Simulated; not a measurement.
# Zn4Ca2Sb4, r2SCAN: a self-consistent calculation at fixed positions

Program: an electronic-structure code (development build), plane waves with its own PAW datasets. The cell is strained, with displaced atoms. It was generated, and needn't be a real material.

## Input

Lengths are in Å, energies in eV and positions fractional. Keys for the starting density, mixing and convergence are left out.

```yaml
crystal:
  lattice:
    - [6.597925, 3.787675, 0.169414]
    - [-2.11591, 3.643225, 0.023894]
    - [0.122289, 0.116974, 7.420187]
  atoms:
    - { symbol: Zn, position: [0.157759, 0.543108, 0.629154] }
    - { symbol: Zn, position: [0.651819, 0.997395, 0.636743] }
    - { symbol: Zn, position: [0.326043, 0.02513, 0.356506] }
    - { symbol: Zn, position: [0.829594, 0.489149, 0.372805] }
    - { symbol: Ca, position: [0.980999, 0.983686, 0.005461] }
    - { symbol: Ca, position: [0.506045, 0.493427, 0.023303] }
    - { symbol: Sb, position: [0.187001, 0.566237, 0.242348] }
    - { symbol: Sb, position: [0.665946, 0.937806, 0.255947] }
    - { symbol: Sb, position: [0.341378, 0.971073, 0.771984] }
    - { symbol: Sb, position: [0.830611, 0.47187, 0.75202] }
kpoints:
  mp_grid: { grid: [3, 4, 3], shift: [0.0, 0.5, 0.0] }
magnetization:
  spin_polarized: false
scf:
  occupations: { method: fermi_dirac }
  lower_state_search: "off"
hamiltonian:
  pseudopotentials: { kind: paw }
  xc: r2scan
basis:
  ecutwfc: 500
```

## Result

- Free energy: -42946.6725 eV per cell, -4294.6672 eV per atom (its zero depends on the PAW datasets)
- Energy extrapolated to zero smearing: -42946.6690 eV per cell
- Valence electrons: 128
- k-points at the start of the run: 18
- Spin: not polarised

Electrons near each atom are the smooth valence density's integral over a sphere (radii in Å: Zn 1.40, Ca 1.40, Sb 1.40). The spheres may overlap, only waves up to 11 Å⁻¹ are summed, and the values aren't ionic charges.

| Atom | Electrons |
|---|---|
| Zn 1 | 11.20 |
| Zn 2 | 11.29 |
| Zn 3 | 11.34 |
| Zn 4 | 11.25 |
| Ca 5 | 8.48 |
| Ca 6 | 8.55 |
| Sb 7 | 13.38 |
| Sb 8 | 13.40 |
| Sb 9 | 13.34 |
| Sb 10 | 13.36 |

Long-wave Fourier components of the smooth valence density, as its integral over the cell times exp(-iG·r), in electrons:

| h k l | d, Å | Re | Im |
|---|---|---|---|
| 1 0 0 | 7.602 | -2.62 | 0.69 |
| 0 0 1 | 7.414 | -10.0 | -1.83 |
| 1 0 1 | 5.430 | -2.88 | 0.24 |
| 1 0 -1 | 5.194 | 1.08 | -2.62 |
| 0 1 0 | 4.213 | 0.32 | 9.93 |
| 2 0 0 | 3.801 | -27.1 | 1.10 |
| 0 0 2 | 3.707 | -32.9 | 0.39 |
| 1 -1 0 | 3.693 | -29.9 | -1.38 |
| 0 1 1 | 3.681 | 5.96 | 0.75 |
| 1 1 0 | 3.676 | -20.3 | -0.84 |
| 0 1 -1 | 3.645 | -3.22 | -0.27 |
| 2 0 1 | 3.445 | 12.9 | 7.93 |
| 1 0 2 | 3.392 | 3.35 | 1.63 |
| 1 1 1 | 3.336 | 33.5 | 0.27 |

This state isn't known to be the ground state.
